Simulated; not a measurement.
# Se2CeRb, PBE: a self-consistent calculation at fixed positions

Program: an electronic-structure code (development build), plane waves with its own PAW datasets. The cell is disordered. It was generated, and needn't be a real material.

## Input

Lengths are in Å, energies in eV and positions fractional. Keys for the starting density, mixing and convergence are left out.

```yaml
crystal:
  lattice:
    - [5.209733, 0.049232, -0.049846]
    - [1.674775, 5.236797, -0.182197]
    - [0.073768, 0.101117, 5.480218]
  atoms:
    - { symbol: Se, position: [0.724663, 0.005682, 0.83631] }
    - { symbol: Se, position: [0.934094, 0.883588, 0.38029] }
    - { symbol: Ce, position: [0.10729, 0.36159, 0.749799] }
    - { symbol: Rb, position: [0.559798, 0.505277, 0.251601] }
kpoints:
  mp_grid: { grid: [4, 4, 4], shift: [0.0, 0.0, 0.5] }
magnetization:
  spin_polarized: false
scf:
  occupations: { method: fermi_dirac }
  lower_state_search: "off"
hamiltonian:
  pseudopotentials: { kind: paw }
  xc: pbe
basis:
  ecutwfc: 420
```

## Result

- Free energy: -20782.9110 eV per cell, -5195.7278 eV per atom (its zero depends on the PAW datasets)
- Energy extrapolated to zero smearing: -20782.6847 eV per cell
- Valence electrons: 53
- k-points at the start of the run: 32
- Spin: not polarised

Electrons near each atom are the smooth valence density's integral over a sphere (radii in Å: Se 1.40, Ce 1.40, Rb 1.40). The spheres may overlap, only waves up to 11 Å⁻¹ are summed, and the values aren't ionic charges.

| Atom | Electrons |
|---|---|
| Se 1 | 14.90 |
| Se 2 | 14.88 |
| Ce 3 | 9.24 |
| Rb 4 | 7.48 |

Long-wave Fourier components of the smooth valence density, as its integral over the cell times exp(-iG·r), in electrons:

| h k l | d, Å | Re | Im |
|---|---|---|---|
| 0 0 1 | 5.481 | -3.13 | 4.08 |
| 0 1 0 | 5.223 | 12.5 | 2.75 |
| 1 0 0 | 4.947 | 10.7 | 16.5 |
| 1 1 0 | 4.334 | 2.17 | 21.3 |
| 0 1 -1 | 3.807 | -11.4 | -12.0 |
| 0 1 1 | 3.756 | 10.8 | -0.79 |
| 1 0 1 | 3.687 | -10.5 | 2.92 |
| 1 0 -1 | 3.658 | -7.85 | 2.47 |
| 1 1 -1 | 3.406 | -0.82 | 12.7 |
| 1 1 1 | 3.393 | -7.83 | -16.1 |
| 1 -1 0 | 3.134 | 12.3 | 10.9 |
| 0 0 2 | 2.741 | -11.8 | 19.4 |
| 1 -1 1 | 2.736 | -23.9 | -4.41 |
| 1 -1 -1 | 2.705 | 7.72 | 19.1 |

This state isn't known to be the ground state.
